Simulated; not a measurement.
# Ca4Au4Pb2, r2SCAN0: a self-consistent calculation at fixed positions

Program: an electronic-structure code (development build), plane waves with its own PAW datasets. The cell is strained, with displaced atoms. It was generated, and needn't be a real material.

## Input

Lengths are in Å, energies in eV and positions fractional. Keys for the starting density, mixing and convergence are left out.

```yaml
crystal:
  lattice:
    - [8.376062, -0.079084, 0.022631]
    - [-0.079084, 8.271597, -0.037405]
    - [0.01077, -0.017801, 3.91985]
  atoms:
    - { symbol: Ca, position: [0.118932, 0.717375, 0.489657] }
    - { symbol: Ca, position: [0.353991, 0.16538, 0.587282] }
    - { symbol: Ca, position: [0.796125, 0.331777, 0.490192] }
    - { symbol: Ca, position: [0.646536, 0.816414, 0.513922] }
    - { symbol: Au, position: [0.619216, 0.121369, 0.028026] }
    - { symbol: Au, position: [0.88438, 0.650069, 0.013433] }
    - { symbol: Au, position: [0.375896, 0.8667, 0.017473] }
    - { symbol: Au, position: [0.124779, 0.372835, 0.875534] }
    - { symbol: Pb, position: [0.989903, 0.012535, 0.080341] }
    - { symbol: Pb, position: [0.534833, 0.496748, 0.103914] }
kpoints:
  mp_grid: { grid: [1, 2, 3], shift: [0, 0, 0] }
magnetization:
  spin_polarized: false
scf:
  occupations: { method: fermi_dirac }
hamiltonian:
  pseudopotentials: { kind: paw }
  xc: r2scan0
basis:
  ecutwfc: 500
```

## Result

The hybrid ran on the mesh above. Its free energy and density were then corrected to a 2×2×5 mesh, by adding the change that an r2SCAN run showed between the two meshes.

- Free energy: -83770.8444 eV per cell, -8377.0844 eV per atom (its zero depends on the PAW datasets)
- Valence electrons: 144
- k-points at the start of the run: 4
- Spin: not polarised

Electrons near each atom are the smooth valence density's integral over a sphere (radii in Å: Ca 1.40, Au 1.40, Pb 1.40). The spheres may overlap, only waves up to 11 Å⁻¹ are summed, and the values aren't ionic charges.

| Atom | Electrons |
|---|---|
| Ca 1 | 8.42 |
| Ca 2 | 8.40 |
| Ca 3 | 8.38 |
| Ca 4 | 8.38 |
| Au 5 | 17.92 |
| Au 6 | 17.91 |
| Au 7 | 17.87 |
| Au 8 | 17.80 |
| Pb 9 | 11.99 |
| Pb 10 | 12.02 |

Long-wave Fourier components of the smooth valence density, as its integral over the cell times exp(-iG·r), in electrons:

| h k l | d, Å | Re | Im |
|---|---|---|---|
| 1 0 0 | 8.375 | -1.23 | 4.95 |
| 0 1 0 | 8.270 | 3.81 | 2.75 |
| 1 -1 0 | 5.941 | -16.2 | -7.28 |
| 1 1 0 | 5.830 | -16.2 | 1.10 |
| 2 0 0 | 4.187 | 12.9 | -6.21 |
| 0 2 0 | 4.135 | -4.23 | 1.83 |
| 0 0 1 | 3.920 | 42.6 | -2.24 |
| 2 -1 0 | 3.765 | 21.9 | 1.16 |
| 1 -2 0 | 3.736 | -25.8 | 2.50 |
| 2 1 0 | 3.708 | -18.5 | 11.0 |
| 1 2 0 | 3.680 | 18.4 | -0.01 |
| 1 0 1 | 3.557 | 10.9 | 8.14 |
| 0 1 -1 | 3.554 | -5.35 | 7.66 |
| 1 0 -1 | 3.543 | -12.7 | -5.61 |

This state isn't known to be the ground state.
